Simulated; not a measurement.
# LuB2Co3, r2SCAN +U with spin-orbit coupling: a self-consistent calculation at fixed positions

Program: an electronic-structure code (development build), plane waves with its own PAW datasets. The cell is strained, with displaced atoms. It was generated, and needn't be a real material.

## Input

Lengths are in Å, energies in eV and positions fractional. Keys for the starting density, mixing and convergence are left out.

```yaml
crystal:
  lattice:
    - [5.027191, 0.05615, -0.015456]
    - [-2.464969, 4.482012, -0.002656]
    - [-0.00946, -0.007339, 2.991974]
  atoms:
    - { symbol: Lu, position: [0.031357, 0.027564, 0.00772] }
    - { symbol: B, position: [0.311341, 0.648891, 0.023207] }
    - { symbol: B, position: [0.658377, 0.321473, 0.992998] }
    - { symbol: Co, position: [0.516919, 0.007573, 0.510588], spin: 3, spin_axis: [-0.00316, -0.00245, 0.99999] }
    - { symbol: Co, position: [0.512551, 0.501975, 0.515862], spin: -3, spin_axis: [-0.00316, -0.00245, 0.99999] }
    - { symbol: Co, position: [0.005031, 0.507193, 0.469361], spin: 3, spin_axis: [-0.00316, -0.00245, 0.99999] }
kpoints:
  mp_grid: { grid: [4, 4, 6], shift: [0.5, 0.5, 0.5] }
magnetization:
  noncollinear: true
  spin_orbit: true
scf:
  occupations: { method: fermi_dirac, width: 0.043 }
hamiltonian:
  pseudopotentials: { kind: paw_fr }
  xc: r2scan
  hubbard:
    projectors: all-electron-ortho-atomic
    sites: [{ species: Co, l: d, u_eff: 6.11 }]
basis:
  ecutwfc: 500
```

## Result

- Free energy: -30414.8571 eV per cell, -5069.1428 eV per atom (its zero depends on the PAW datasets)
- Energy extrapolated to zero smearing: -30414.8505 eV per cell
- Valence electrons: 82
- k-points at the start of the run: 96
- Spin: spinor wavefunctions
- Total spin moment of the cell: about (0.0, 0.0, 1.4) μB

Electrons near each atom are the smooth valence density's integral over a sphere (radii in Å: Lu 1.40, B 1.15, Co 1.39). The spheres may overlap, only waves up to 11 Å⁻¹ are summed, and the values aren't ionic charges. The spin moments are the program's own, under a smooth weight round each atom that overlaps its neighbours', so an atom can show some of a neighbour's spin and they needn't add up to the total.

| Atom | Electrons | Spin moment (x, y, z), μB |
|---|---|---|
| Lu 1 | 23.01 | 0.00, 0.00, -0.11 |
| B 2 | 3.03 | 0.00, 0.00, 0.04 |
| B 3 | 3.03 | 0.00, 0.00, 0.02 |
| Co 4 | 17.14 | -0.01, 0.00, 1.73 |
| Co 5 | 17.22 | 0.01, 0.00, -1.73 |
| Co 6 | 17.28 | -0.01, 0.00, 1.69 |

Eigenvalues of the Hubbard occupation matrices (spin and orbital together):

- Co 4 3d: 0.07 0.10 0.81 0.88 0.93 0.95 0.95 0.97 0.97 0.98
- Co 5 3d: 0.08 0.12 0.80 0.88 0.93 0.95 0.95 0.97 0.97 0.98
- Co 6 3d: 0.08 0.12 0.81 0.87 0.93 0.94 0.95 0.96 0.97 0.98

Long-wave Fourier components of the smooth valence density, as its integral over the cell times exp(-iG·r), in electrons:

| h k l | d, Å | Re | Im |
|---|---|---|---|
| 0 1 0 | 4.509 | 3.49 | -3.65 |
| 1 0 0 | 4.432 | 3.74 | -1.99 |
| 1 -1 0 | 4.350 | 3.73 | -0.81 |
| 0 0 1 | 2.992 | -17.5 | -1.31 |
| 1 1 0 | 2.605 | 5.14 | -3.60 |
| 1 -2 0 | 2.555 | 5.75 | 3.53 |
| 2 -1 0 | 2.513 | 5.37 | -3.13 |
| 0 1 -1 | 2.498 | 24.9 | -3.98 |
| 1 0 -1 | 2.489 | 25.9 | -0.02 |
| 0 1 1 | 2.488 | 25.1 | -1.67 |
| 1 0 1 | 2.471 | 24.6 | -9.47 |
| 1 -1 -1 | 2.469 | 25.0 | -2.00 |
| 1 -1 1 | 2.462 | 25.2 | 1.72 |
| 0 2 0 | 2.255 | 44.1 | -7.11 |

This state isn't known to be the ground state.
